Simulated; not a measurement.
# Zn12Sc, r2SCAN: a self-consistent calculation at fixed positions

Program: an electronic-structure code (development build), plane waves with its own PAW datasets. The cell is a slab in vacuum. It was generated, and needn't be a real material.

## Input

Lengths are in Å, energies in eV and positions fractional. Keys for the starting density, mixing and convergence are left out.

```yaml
crystal:
  lattice:
    - [8.785265, 0.0, 0.0]
    - [-0.005295, 5.079196, 0.0]
    - [0.0, 0.0, 20.19339605]
  atoms:
    - { symbol: Zn, position: [0.314002, 0.189276, 0.53098182] }
    - { symbol: Zn, position: [0.813658, 0.680763, 0.53711257] }
    - { symbol: Zn, position: [0.328006, 0.689854, 0.53485613] }
    - { symbol: Zn, position: [0.81978, 0.180472, 0.53249853] }
    - { symbol: Sc, position: [0.054185, 0.919382, 0.42552969] }
    - { symbol: Zn, position: [0.07784, 0.937938, 0.57907031] }
    - { symbol: Zn, position: [0.425755, 0.935163, 0.42228061] }
    - { symbol: Zn, position: [0.561342, 0.421238, 0.48399978] }
    - { symbol: Zn, position: [0.698451, 0.944188, 0.42473094] }
    - { symbol: Zn, position: [0.565495, 0.923901, 0.54894976] }
    - { symbol: Zn, position: [0.840055, 0.44141, 0.42092969] }
    - { symbol: Zn, position: [0.074781, 0.424068, 0.5157417] }
    - { symbol: Zn, position: [0.295482, 0.435347, 0.42569056] }
kpoints:
  mp_grid: { grid: [2, 4, 1], shift: [0.5, 0.5, 0.0] }
magnetization:
  spin_polarized: false
scf:
  occupations: { method: fermi_dirac }
  lower_state_search: "off"
hamiltonian:
  pseudopotentials: { kind: paw }
  xc: r2scan
efield:
  axis: 3
  dipole_correction: true
  amplitude: -0.144
basis:
  ecutwfc: 500
```

## Result

- Free energy: -42044.0432 eV per cell, -3234.1572 eV per atom (its zero depends on the PAW datasets)
- Energy extrapolated to zero smearing: -42043.8999 eV per cell
- Valence electrons: 155
- k-points at the start of the run: 4
- Spin: not polarised

Electrons near each atom are the smooth valence density's integral over a sphere (radii in Å: Zn 1.40, Sc 1.40). The spheres may overlap, only waves up to 11 Å⁻¹ are summed, and the values aren't ionic charges.

| Atom | Electrons |
|---|---|
| Zn 1 | 11.48 |
| Zn 2 | 11.31 |
| Zn 3 | 11.43 |
| Zn 4 | 11.37 |
| Sc 5 | 9.24 |
| Zn 6 | 11.05 |
| Zn 7 | 11.15 |
| Zn 8 | 11.18 |
| Zn 9 | 11.14 |
| Zn 10 | 11.27 |
| Zn 11 | 11.10 |
| Zn 12 | 11.34 |
| Zn 13 | 11.22 |

Long-wave Fourier components of the smooth valence density, as its integral over the cell times exp(-iG·r), in electrons:

| h k l | d, Å | Re | Im |
|---|---|---|---|
| 0 0 1 | 20.193 | -144 | -7.53 |
| 0 0 2 | 10.097 | 113 | 10.7 |
| 1 0 0 | 8.785 | -2.86 | -0.34 |
| 1 0 1 | 8.056 | 5.86 | 4.62 |
| 1 0 -1 | 8.056 | 0.87 | -4.23 |
| 0 0 3 | 6.731 | -71.2 | -7.15 |
| 1 0 2 | 6.628 | -8.80 | -7.45 |
| 1 0 -2 | 6.628 | -0.43 | 7.81 |
| 1 0 3 | 5.343 | 10.5 | 8.28 |
| 1 0 -3 | 5.343 | 1.34 | -9.44 |
| 0 1 0 | 5.079 | 7.92 | 3.00 |
| 0 0 4 | 5.048 | 29.0 | -3.08 |
| 0 1 1 | 4.926 | -7.72 | 2.01 |
| 0 1 -1 | 4.926 | -3.60 | -5.63 |

This state isn't known to be the ground state.
